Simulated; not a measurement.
# Cr4Ce4S8O4, PBE: a self-consistent calculation at fixed positions

Program: an electronic-structure code (development build), plane waves with its own PAW datasets. The cell is disordered. It was generated, and needn't be a real material.

## Input

Lengths are in Å, energies in eV and positions fractional. Keys for the starting density, mixing and convergence are left out.

```yaml
crystal:
  lattice:
    - [6.828261, 0.786713, 0.466351]
    - [0.631282, 6.419932, -0.266277]
    - [-0.091432, -0.931531, 8.003306]
  atoms:
    - { symbol: Cr, position: [0.199957, 0.058841, 0.532104] }
    - { symbol: Cr, position: [0.658467, 0.911829, 0.45819] }
    - { symbol: Cr, position: [0.727106, 0.143892, 0.218849] }
    - { symbol: Cr, position: [0.615304, 0.84436, 0.006645] }
    - { symbol: Ce, position: [0.74213, 0.454194, 0.542133] }
    - { symbol: Ce, position: [0.992394, 0.568738, 0.114419] }
    - { symbol: Ce, position: [0.476721, 0.194675, 0.794896] }
    - { symbol: Ce, position: [0.179659, 0.034056, 0.143631] }
    - { symbol: S, position: [0.063465, 0.66858, 0.50578] }
    - { symbol: S, position: [0.378041, 0.610077, 0.995122] }
    - { symbol: S, position: [0.51485, 0.659596, 0.252641] }
    - { symbol: S, position: [0.408267, 0.356942, 0.158661] }
    - { symbol: O, position: [0.936647, 0.013259, 0.397325] }
    - { symbol: O, position: [0.757568, 0.520341, 0.869134] }
    - { symbol: O, position: [0.420074, 0.247868, 0.467326] }
    - { symbol: O, position: [0.414669, 0.743047, 0.499106] }
    - { symbol: S, position: [0.8859, 0.026583, 0.674979] }
    - { symbol: S, position: [0.081735, 0.422113, 0.738467] }
    - { symbol: S, position: [0.845784, 0.213151, 0.943246] }
    - { symbol: S, position: [0.431713, 0.747658, 0.760795] }
kpoints:
  mp_grid: { grid: [3, 3, 3], shift: [0.5, 0.5, 0.0] }
magnetization:
  spin_polarized: false
scf:
  occupations: { method: fermi_dirac }
  lower_state_search: "off"
hamiltonian:
  pseudopotentials: { kind: paw }
  xc: pbe
basis:
  ecutwfc: 420
```

## Result

- Free energy: -49296.0181 eV per cell, -2464.8009 eV per atom (its zero depends on the PAW datasets)
- Energy extrapolated to zero smearing: -49295.4480 eV per cell
- Valence electrons: 176
- k-points at the start of the run: 14
- Spin: not polarised

Electrons near each atom are the smooth valence density's integral over a sphere (radii in Å: Cr 1.40, Ce 1.40, S 1.32, O 0.95). The spheres may overlap, only waves up to 11 Å⁻¹ are summed, and the values aren't ionic charges.

| Atom | Electrons |
|---|---|
| Cr 1 | 13.13 |
| Cr 2 | 13.22 |
| Cr 3 | 13.25 |
| Cr 4 | 13.30 |
| Ce 5 | 9.33 |
| Ce 6 | 9.34 |
| Ce 7 | 9.42 |
| Ce 8 | 9.40 |
| S 9 | 5.17 |
| S 10 | 5.71 |
| S 11 | 5.49 |
| S 12 | 5.56 |
| O 13 | 5.55 |
| O 14 | 5.53 |
| O 15 | 5.43 |
| O 16 | 5.55 |
| S 17 | 5.42 |
| S 18 | 5.26 |
| S 19 | 5.41 |
| S 20 | 5.42 |

Long-wave Fourier components of the smooth valence density, as its integral over the cell times exp(-iG·r), in electrons:

| h k l | d, Å | Re | Im |
|---|---|---|---|
| 0 0 1 | 7.934 | -9.54 | -9.00 |
| 1 0 0 | 6.718 | -16.7 | 16.9 |
| 0 1 0 | 6.224 | 21.5 | -1.95 |
| 0 1 -1 | 5.359 | -17.4 | 13.5 |
| 1 0 1 | 5.337 | 1.87 | 3.41 |
| 1 1 0 | 5.159 | -5.70 | -7.90 |
| 1 0 -1 | 4.940 | -9.39 | 8.04 |
| 0 1 1 | 4.537 | -14.9 | -8.65 |
| 1 1 -1 | 4.494 | -15.0 | 9.67 |
| 1 1 1 | 4.173 | 6.70 | -5.14 |
| 1 -1 0 | 4.139 | -1.86 | 9.98 |
| 0 0 2 | 3.967 | 25.7 | -8.82 |
| 1 -1 1 | 3.939 | -0.88 | 8.84 |
| 0 1 -2 | 3.637 | 12.2 | 19.9 |

This state isn't known to be the ground state.
